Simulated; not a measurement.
# Nd2Cr2As2O2, r2SCAN: a self-consistent calculation at fixed positions

Program: an electronic-structure code (development build), plane waves with its own PAW datasets. The cell is strained, with displaced atoms. It was generated, and needn't be a real material.

## Input

Lengths are in Å, energies in eV and positions fractional. Keys for the starting density, mixing and convergence are left out.

```yaml
crystal:
  lattice:
    - [3.910281, -0.010782, -0.058565]
    - [-0.010782, 4.160484, 0.051088]
    - [-0.130938, 0.114221, 9.152162]
  atoms:
    - { symbol: Nd, position: [0.268849, 0.259442, 0.130275] }
    - { symbol: Nd, position: [0.767088, 0.743878, 0.857962] }
    - { symbol: Cr, position: [0.741728, 0.235634, 0.502096] }
    - { symbol: Cr, position: [0.253385, 0.748316, 0.507678] }
    - { symbol: As, position: [0.236005, 0.228987, 0.663618] }
    - { symbol: As, position: [0.766921, 0.761294, 0.326556] }
    - { symbol: O, position: [0.732849, 0.250785, 0.998658] }
    - { symbol: O, position: [0.247724, 0.726911, 0.007207] }
kpoints:
  mp_grid: { grid: [5, 4, 2], shift: [0.0, 0.5, 0.5] }
magnetization:
  spin_polarized: false
scf:
  occupations: { method: fermi_dirac, width: 0.0156 }
  lower_state_search: standard
hamiltonian:
  pseudopotentials: { kind: paw }
  xc: r2scan
basis:
  ecutwfc: 500
```

## Result

- Free energy: -32324.1548 eV per cell, -4040.5194 eV per atom (its zero depends on the PAW datasets)
- Energy extrapolated to zero smearing: -32324.1419 eV per cell
- Valence electrons: 98
- k-points at the start of the run: 20
- Spin: not polarised

Electrons near each atom are the smooth valence density's integral over a sphere (radii in Å: Nd 1.40, Cr 1.40, As 1.40, O 0.95). The spheres may overlap, only waves up to 11 Å⁻¹ are summed, and the values aren't ionic charges.

| Atom | Electrons |
|---|---|
| Nd 1 | 11.55 |
| Nd 2 | 11.46 |
| Cr 3 | 13.29 |
| Cr 4 | 13.27 |
| As 5 | 14.33 |
| As 6 | 14.17 |
| O 7 | 5.71 |
| O 8 | 5.71 |

Long-wave Fourier components of the smooth valence density, as the integral over the cell of the density times exp(-iG·r), in electrons:

| h k l | d, Å | Re | Im |
|---|---|---|---|
| 0 0 1 | 9.147 | -12.3 | 0.77 |
| 0 0 2 | 4.574 | 18.3 | -2.84 |
| 0 1 0 | 4.160 | 1.66 | 0.07 |
| 1 0 0 | 3.909 | 0.90 | -0.05 |
| 0 1 1 | 3.822 | 3.93 | 0.76 |
| 0 1 -1 | 3.752 | -10.7 | -0.70 |
| 1 0 -1 | 3.633 | -8.50 | -0.98 |
| 1 0 1 | 3.557 | 6.78 | 1.26 |
| 0 1 2 | 3.116 | -30.7 | -2.61 |
| 0 0 3 | 3.049 | -0.41 | 1.87 |
| 0 1 -2 | 3.040 | 28.3 | -1.73 |
| 1 0 -2 | 3.015 | 28.9 | -3.55 |
| 1 0 2 | 2.930 | -32.5 | -0.41 |
| 1 -1 0 | 2.855 | 4.86 | -1.32 |

This state isn't known to be the ground state. Spin polarisation was switched off, and a magnetic state may lie much lower.
